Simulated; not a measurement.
# O6SrNb2Li2, PBE: a self-consistent calculation at fixed positions

Program: an electronic-structure code (development build), plane waves with its own PAW datasets. The cell is a crystal's, with a point defect. It was generated, and needn't be a real material.

## Input

Lengths are in Å, energies in eV and positions fractional. Keys for the starting density, mixing and convergence are left out.

```yaml
crystal:
  lattice:
    - [-2.81205, 2.799767, -0.049794]
    - [2.872309, -0.099933, 9.056001]
    - [2.79593, 2.783669, -0.007356]
  atoms:
    - { symbol: O, position: [0.331132, 0.56957, 0.685194] }
    - { symbol: O, position: [0.683121, 0.418126, 0.30154] }
    - { symbol: Sr, position: [0.988831, 0.005704, 0.008965] }
    - { symbol: O, position: [0.489773, 0.99517, 0.497341] }
    - { symbol: Nb, position: [0.40554, 0.762724, 0.664642] }
    - { symbol: Nb, position: [0.647734, 0.225322, 0.380895] }
    - { symbol: Li, position: [0.248751, 0.504132, 0.250292] }
    - { symbol: Li, position: [0.751641, 0.499316, 0.739125] }
    - { symbol: O, position: [0.385262, 0.77982, 0.099351] }
    - { symbol: O, position: [0.890672, 0.793539, 0.585152] }
    - { symbol: O, position: [0.612607, 0.22305, 0.881686] }
kpoints:
  mp_grid: { grid: [5, 2, 5], shift: [0.0, 0.0, 0.0] }
magnetization:
  spin_polarized: false
scf:
  occupations: { method: fermi_dirac }
  lower_state_search: "off"
hamiltonian:
  pseudopotentials: { kind: paw }
  xc: pbe
basis:
  ecutwfc: 420
```

## Result

- Free energy: -16473.8536 eV per cell, -1497.6231 eV per atom (its zero depends on the PAW datasets)
- Energy extrapolated to zero smearing: -16473.8210 eV per cell
- Valence electrons: 78
- k-points at the start of the run: 26
- Spin: not polarised

Electrons near each atom are the smooth valence density's integral over a sphere (radii in Å: O 0.95, Sr 1.40, Nb 1.40, Li 1.40). The spheres may overlap, only waves up to 11 Å⁻¹ are summed, and the values aren't ionic charges.

| Atom | Electrons |
|---|---|
| O 1 | 5.84 |
| O 2 | 5.82 |
| Sr 3 | 8.06 |
| O 4 | 5.72 |
| Nb 5 | 12.74 |
| Nb 6 | 12.15 |
| Li 7 | 3.16 |
| Li 8 | 3.18 |
| O 9 | 5.85 |
| O 10 | 5.77 |
| O 11 | 5.76 |

Long-wave Fourier components of the smooth valence density, as its integral over the cell times exp(-iG·r), in electrons:

| h k l | d, Å | Re | Im |
|---|---|---|---|
| 0 1 0 | 9.033 | 5.33 | 5.13 |
| 0 2 0 | 4.516 | -9.91 | 1.82 |
| 1 -1 0 | 3.895 | -15.6 | 0.08 |
| 0 0 1 | 3.857 | -9.98 | 3.92 |
| 1 0 0 | 3.855 | -19.4 | 5.47 |
| 0 1 1 | 3.851 | -10.2 | -2.46 |
| 1 -2 0 | 3.352 | 15.8 | -6.19 |
| 0 1 -1 | 3.306 | 14.4 | -2.30 |
| 0 2 1 | 3.294 | 9.00 | -5.09 |
| 1 1 0 | 3.275 | 19.7 | 2.85 |
| 0 3 0 | 3.011 | -8.45 | -3.48 |
| 1 -1 -1 | 2.804 | 12.2 | -0.17 |
| 1 0 1 | 2.791 | 12.3 | -4.74 |
| 1 -3 0 | 2.705 | 6.64 | -0.49 |

This state isn't known to be the ground state.
